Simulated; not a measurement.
# N2H12Ge2, a composed functional: a self-consistent calculation at fixed positions

Program: an electronic-structure code (development build), plane waves with its own PAW datasets. The cell is a known structure type with other elements put in, then strained and with its atoms displaced. It was generated, and needn't be a real material.

## Input

Lengths are in Å, energies in eV and positions fractional. Keys for the starting density, mixing and convergence are left out.

```yaml
crystal:
  lattice:
    - [5.692535, 0.198631, -0.043515]
    - [0.179928, 5.278021, -0.081995]
    - [-0.040216, -0.083656, 5.488749]
  atoms:
    - { symbol: "N", position: [0.00106, 0.232392, 0.320145] }
    - { symbol: "N", position: [0.502613, 0.761379, 0.817965] }
    - { symbol: H, position: [0.00927, 0.451814, 0.334377] }
    - { symbol: H, position: [0.499254, 0.541595, 0.849518] }
    - { symbol: H, position: [0.134292, 0.145129, 0.40529] }
    - { symbol: H, position: [0.352711, 0.854234, 0.901194] }
    - { symbol: H, position: [0.852992, 0.151653, 0.391633] }
    - { symbol: H, position: [0.645143, 0.855842, 0.894903] }
    - { symbol: Ge, position: [0.995811, 0.192242, 0.999557] }
    - { symbol: Ge, position: [0.498477, 0.811356, 0.503664] }
    - { symbol: H, position: [0.001002, 0.961765, 0.940508] }
    - { symbol: H, position: [0.491324, 0.039363, 0.434218] }
    - { symbol: H, position: [0.18154, 0.274732, 0.89954] }
    - { symbol: H, position: [0.317019, 0.735954, 0.402818] }
    - { symbol: H, position: [0.816283, 0.257866, 0.903071] }
    - { symbol: H, position: [0.688054, 0.736637, 0.390636] }
kpoints:
  mp_grid: { grid: [3, 4, 4], shift: [0.0, 0.0, 0.5] }
magnetization:
  spin_polarized: false
scf:
  occupations: { method: fermi_dirac }
  lower_state_search: "off"
hamiltonian:
  pseudopotentials: { kind: paw }
  xc: { exchange: { b88: 0.11, rpbe: 0.89 }, correlation: pbesol }
basis:
  ecutwfc: 420
```

## Result

- Free energy: -9568.6646 eV per cell, -598.0415 eV per atom (its zero depends on the PAW datasets)
- Energy extrapolated to zero smearing: -9568.6043 eV per cell
- Valence electrons: 50
- k-points at the start of the run: 24
- Spin: not polarised

Electrons near each atom are the smooth valence density's integral over a sphere (radii in Å: N 1.02, H 0.66, Ge 1.40). The spheres may overlap, only waves up to 11 Å⁻¹ are summed, and the values aren't ionic charges.

| Atom | Electrons |
|---|---|
| N 1 | 5.55 |
| N 2 | 5.47 |
| H 3 | 0.73 |
| H 4 | 0.71 |
| H 5 | 1.03 |
| H 6 | 0.88 |
| H 7 | 0.88 |
| H 8 | 0.89 |
| Ge 9 | 14.91 |
| Ge 10 | 14.87 |
| H 11 | 0.94 |
| H 12 | 0.92 |
| H 13 | 0.88 |
| H 14 | 0.94 |
| H 15 | 1.02 |
| H 16 | 0.90 |

Long-wave Fourier components of the smooth valence density, as its integral over the cell times exp(-iG·r), in electrons:

| h k l | d, Å | Re | Im |
|---|---|---|---|
| 1 0 0 | 5.682 | 0.06 | 0.19 |
| 0 0 1 | 5.486 | 0.08 | 0.22 |
| 0 1 0 | 5.267 | 11.4 | -0.12 |
| 1 1 0 | 4.002 | 0.24 | -31.0 |
| 1 0 -1 | 3.974 | 19.2 | 8.69 |
| 1 0 1 | 3.921 | 19.0 | -7.62 |
| 0 1 -1 | 3.858 | 6.61 | -17.4 |
| 0 1 1 | 3.744 | -7.22 | -17.2 |
| 1 -1 0 | 3.737 | -0.37 | 30.4 |
| 1 1 -1 | 3.284 | 8.36 | -0.08 |
| 1 1 1 | 3.185 | 8.62 | 0.42 |
| 1 -1 1 | 3.107 | 7.77 | 0.50 |
| 1 -1 -1 | 3.071 | 8.20 | -0.02 |
| 2 0 0 | 2.841 | 25.5 | 0.53 |

This state isn't known to be the ground state.
